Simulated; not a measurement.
# Te4Se2La2Sn2Lu2O4, a composed functional: a self-consistent calculation at fixed positions

Program: an electronic-structure code (development build), plane waves with its own PAW datasets. The cell is a stack of two films. It was generated, and needn't be a real material.

## Input

Lengths are in Å, energies in eV and positions fractional. Keys for the starting density, mixing and convergence are left out.

```yaml
crystal:
  lattice:
    - [4.348171, 0.008118, -0.198887]
    - [0.00813, 4.439963, 0.032242]
    - [-0.884905, 0.143258, 19.641992]
  atoms:
    - { symbol: Te, position: [0.141672, 0.351316, 0.083658] }
    - { symbol: Te, position: [0.675009, 0.935898, 0.557046] }
    - { symbol: Te, position: [0.228953, 0.422885, 0.550618] }
    - { symbol: Te, position: [0.623465, 0.872371, 0.089917] }
    - { symbol: Se, position: [0.644019, 0.425245, 0.256429] }
    - { symbol: Se, position: [0.125779, 0.913513, 0.376175] }
    - { symbol: La, position: [0.677574, 0.444399, 0.404581] }
    - { symbol: La, position: [0.186195, 0.998592, 0.228707] }
    - { symbol: Sn, position: [0.720551, 0.13871, 0.779217] }
    - { symbol: Sn, position: [0.243465, 0.585771, 0.924741] }
    - { symbol: Lu, position: [0.27831, 0.632685, 0.765448] }
    - { symbol: Lu, position: [0.799318, 0.080187, 0.940281] }
    - { symbol: O, position: [0.827469, 0.57982, 0.683336] }
    - { symbol: O, position: [0.207504, 0.144171, 0.878395] }
    - { symbol: O, position: [0.249005, 0.151369, 0.709455] }
    - { symbol: O, position: [0.772018, 0.572663, 0.866947] }
kpoints:
  mp_grid: { grid: [4, 4, 1], shift: [0.5, 0.5, 0.5] }
magnetization:
  spin_polarized: false
scf:
  occupations: { method: methfessel_paxton, width: 0.0189 }
  lower_state_search: "off"
hamiltonian:
  pseudopotentials: { kind: paw }
  xc:
    exchange: { pbe: { weight: 1.0, kappa: 0.63, mu: 0.1649 } }
    correlation: lyp
basis:
  ecutwfc: 420
```

## Result

- Free energy: -94428.2303 eV per cell, -5901.7644 eV per atom (its zero depends on the PAW datasets)
- Energy extrapolated to zero smearing: -94428.2301 eV per cell
- Valence electrons: 220
- k-points at the start of the run: 8
- Spin: not polarised

Electrons near each atom are the smooth valence density's integral over a sphere (radii in Å: Te 1.40, Se 1.40, La 1.40, Sn 1.40, Lu 1.40, O 0.95). The spheres may overlap, only waves up to 11 Å⁻¹ are summed, and the values aren't ionic charges.

| Atom | Electrons |
|---|---|
| Te 1 | 14.12 |
| Te 2 | 13.97 |
| Te 3 | 14.01 |
| Te 4 | 14.12 |
| Se 5 | 15.17 |
| Se 6 | 15.12 |
| La 7 | 8.14 |
| La 8 | 8.20 |
| Sn 9 | 12.15 |
| Sn 10 | 12.38 |
| Lu 11 | 22.75 |
| Lu 12 | 22.86 |
| O 13 | 5.36 |
| O 14 | 5.59 |
| O 15 | 5.46 |
| O 16 | 5.53 |

Long-wave Fourier components of the smooth valence density, as its integral over the cell times exp(-iG·r), in electrons:

| h k l | d, Å | Re | Im |
|---|---|---|---|
| 0 0 1 | 19.579 | 22.4 | 23.8 |
| 0 0 2 | 9.790 | -3.50 | 18.1 |
| 0 0 3 | 6.527 | -6.14 | 1.47 |
| 0 0 4 | 4.895 | 8.80 | -13.1 |
| 0 1 0 | 4.440 | 0.44 | -4.24 |
| 0 1 1 | 4.344 | 2.12 | -15.2 |
| 1 0 0 | 4.335 | 1.70 | -2.56 |
| 0 1 -1 | 4.316 | 13.1 | -2.09 |
| 1 0 -1 | 4.316 | -3.73 | 8.00 |
| 1 0 1 | 4.154 | 13.8 | 10.0 |
| 1 0 -2 | 4.104 | 12.8 | 0.67 |
| 0 1 2 | 4.066 | 17.9 | -0.21 |
| 0 1 -2 | 4.021 | 20.5 | -12.5 |
| 0 0 5 | 3.916 | -14.1 | 44.1 |

This state isn't known to be the ground state.
